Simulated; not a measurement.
# Bi4Te2CdS9, PBEsol: a self-consistent calculation at fixed positions

Program: an electronic-structure code (development build), plane waves with its own PAW datasets. The cell is a slab in vacuum. It was generated, and needn't be a real material.

## Input

Lengths are in Å, energies in eV and positions fractional. Keys for the starting density, mixing and convergence are left out.

```yaml
crystal:
  lattice:
    - [4.10153, 0.0, 0.0]
    - [-2.015051, 6.771653, 0.0]
    - [0.0, 0.0, 30.4195819]
  atoms:
    - { symbol: Bi, position: [0.778651, 0.522986, 0.29234314] }
    - { symbol: Bi, position: [0.298959, 0.642026, 0.41618616] }
    - { symbol: Bi, position: [0.485271, 0.995057, 0.63803284] }
    - { symbol: Bi, position: [0.751896, 0.539407, 0.57566709] }
    - { symbol: Te, position: [0.204705, 0.425023, 0.69957385] }
    - { symbol: Te, position: [0.057988, 0.121095, 0.51445397] }
    - { symbol: Cd, position: [0.035319, 0.073062, 0.35089545] }
    - { symbol: S, position: [0.643666, 0.366104, 0.37080196] }
    - { symbol: S, position: [0.414401, 0.807616, 0.3368166] }
    - { symbol: S, position: [0.11748, 0.243908, 0.27776592] }
    - { symbol: S, position: [0.922454, 0.908538, 0.43346566] }
    - { symbol: S, position: [0.111337, 0.272579, 0.6085336] }
    - { symbol: S, position: [0.834565, 0.713831, 0.66369406] }
    - { symbol: S, position: [0.43488, 0.822616, 0.54909589] }
    - { symbol: S, position: [0.55102, 0.174288, 0.72223409] }
    - { symbol: S, position: [0.701955, 0.35494, 0.49504814] }
kpoints:
  mp_grid: { grid: [5, 3, 1], shift: [0.0, 0.5, 0.0] }
magnetization:
  spin_polarized: false
scf:
  occupations: { method: fermi_dirac }
hamiltonian:
  pseudopotentials: { kind: paw }
  xc: pbesol
basis:
  ecutwfc: 420
efield:
  axis: 3
  dipole_correction: true
  amplitude: -0.231
```

## Result

- Free energy: -78921.2075 eV per cell, -4932.5755 eV per atom (its zero depends on the PAW datasets)
- Energy extrapolated to zero smearing: -78921.0979 eV per cell
- Valence electrons: 166
- k-points at the start of the run: 8
- Spin: not polarised

Electrons near each atom are the smooth valence density's integral over a sphere (radii in Å: Bi 1.40, Te 1.40, Cd 1.40, S 1.32). The spheres may overlap, only waves up to 11 Å⁻¹ are summed, and the values aren't ionic charges.

| Atom | Electrons |
|---|---|
| Bi 1 | 12.62 |
| Bi 2 | 12.60 |
| Bi 3 | 12.61 |
| Bi 4 | 12.63 |
| Te 5 | 13.85 |
| Te 6 | 13.86 |
| Cd 7 | 18.63 |
| S 8 | 5.18 |
| S 9 | 5.20 |
| S 10 | 5.17 |
| S 11 | 5.17 |
| S 12 | 5.15 |
| S 13 | 5.12 |
| S 14 | 5.12 |
| S 15 | 5.06 |
| S 16 | 5.17 |

Long-wave Fourier components of the smooth valence density, as its integral over the cell times exp(-iG·r), in electrons:

| h k l | d, Å | Re | Im |
|---|---|---|---|
| 0 0 1 | 30.420 | -106 | -4.45 |
| 0 0 2 | 15.210 | -3.36 | 2.03 |
| 0 0 3 | 10.140 | 48.8 | 5.68 |
| 0 0 4 | 7.605 | -16.2 | -12.2 |
| 0 1 0 | 6.772 | -3.80 | -14.2 |
| 0 1 1 | 6.610 | 0.89 | 1.23 |
| 0 1 -1 | 6.610 | -8.23 | 7.71 |
| 0 1 2 | 6.186 | 7.26 | 14.4 |
| 0 1 -2 | 6.186 | 15.6 | 2.20 |
| 0 0 5 | 6.084 | -19.5 | 14.4 |
| 0 1 3 | 5.631 | 1.35 | -6.05 |
| 0 1 -3 | 5.631 | -3.93 | 1.85 |
| 0 0 6 | 5.070 | 13.9 | -12.8 |
| 0 1 4 | 5.057 | -20.2 | -18.9 |

This state isn't known to be the ground state.
